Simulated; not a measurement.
# V2O2, PBE +U: a self-consistent calculation at fixed positions

Program: an electronic-structure code (development build), plane waves with its own PAW datasets. The cell is a known structure type with other elements put in, at an estimated volume. It was generated, and needn't be a real material.

## Input

Lengths are in Å, energies in eV and positions fractional. Keys for the starting density, mixing and convergence are left out.

```yaml
crystal:
  lattice:
    - [2.23231515, 2.23231515, 0.0]
    - [-2.23231515, 2.23231515, 0.0]
    - [0.0, 0.0, 4.4646303]
  atoms:
    - { symbol: V, position: [0.0, 0.0, 0.0], spin: 3.0 }
    - { symbol: V, position: [0.5, 0.5, 0.5], spin: 3.0 }
    - { symbol: O, position: [0.0, 0.0, 0.5] }
    - { symbol: O, position: [0.5, 0.5, 0.0] }
kpoints:
  mp_grid: { grid: [6, 6, 4], shift: [0.0, 0.0, 0.5] }
magnetization:
  spin_polarized: true
scf:
  occupations: { method: fermi_dirac, width: 0.0502 }
hamiltonian:
  pseudopotentials: { kind: paw }
  xc: pbe
  hubbard:
    projectors: all-electron-ortho-atomic
    sites: [{ species: V, l: d, u_eff: 6.48 }]
basis:
  ecutwfc: 420
```

## Result

- Free energy: -6956.7164 eV per cell, -1739.1791 eV per atom (its zero depends on the PAW datasets)
- Energy extrapolated to zero smearing: -6956.7164 eV per cell
- Valence electrons: 38
- k-points at the start of the run: 72 (the crystal's symmetry wasn't imposed)
- Spin: collinear
- Total spin moment of the cell: about 0.0 μB

Electrons near each atom are the smooth valence density's integral over a sphere (radii in Å: V 1.40, O 0.95). The spheres may overlap, only waves up to 11 Å⁻¹ are summed, and the values aren't ionic charges. The spin moments are the program's own, from other spheres that don't overlap.

| Atom | Electrons | Spin moment, μB |
|---|---|---|
| V 1 | 12.04 | -2.35 |
| V 2 | 12.04 | 2.35 |
| O 3 | 5.74 | 0.01 |
| O 4 | 5.74 | -0.01 |

Long-wave Fourier components of the smooth valence density, as its integral over the cell times exp(-iG·r), in electrons:

| h k l | d, Å | Re | Im |
|---|---|---|---|
| 0 1 1 | 2.578 | 6.85 | 0.00 |
| 0 1 -1 | 2.578 | 6.85 | 0.00 |
| 1 0 1 | 2.578 | 6.85 | 0.00 |
| 1 0 -1 | 2.578 | 6.85 | 0.00 |
| 0 0 2 | 2.232 | 20.1 | 0.00 |
| 1 1 0 | 2.232 | 20.1 | 0.00 |
| 1 -1 0 | 2.232 | 20.1 | 0.00 |
| 0 2 0 | 1.579 | 12.4 | 0.00 |
| 1 1 2 | 1.579 | 12.4 | 0.00 |
| 1 1 -2 | 1.579 | 12.4 | 0.00 |
| 1 -1 2 | 1.579 | 12.4 | 0.00 |
| 1 -1 -2 | 1.579 | 12.4 | 0.00 |
| 2 0 0 | 1.579 | 12.4 | 0.00 |
| 0 1 3 | 1.346 | 3.34 | 0.00 |

This state isn't known to be the ground state.
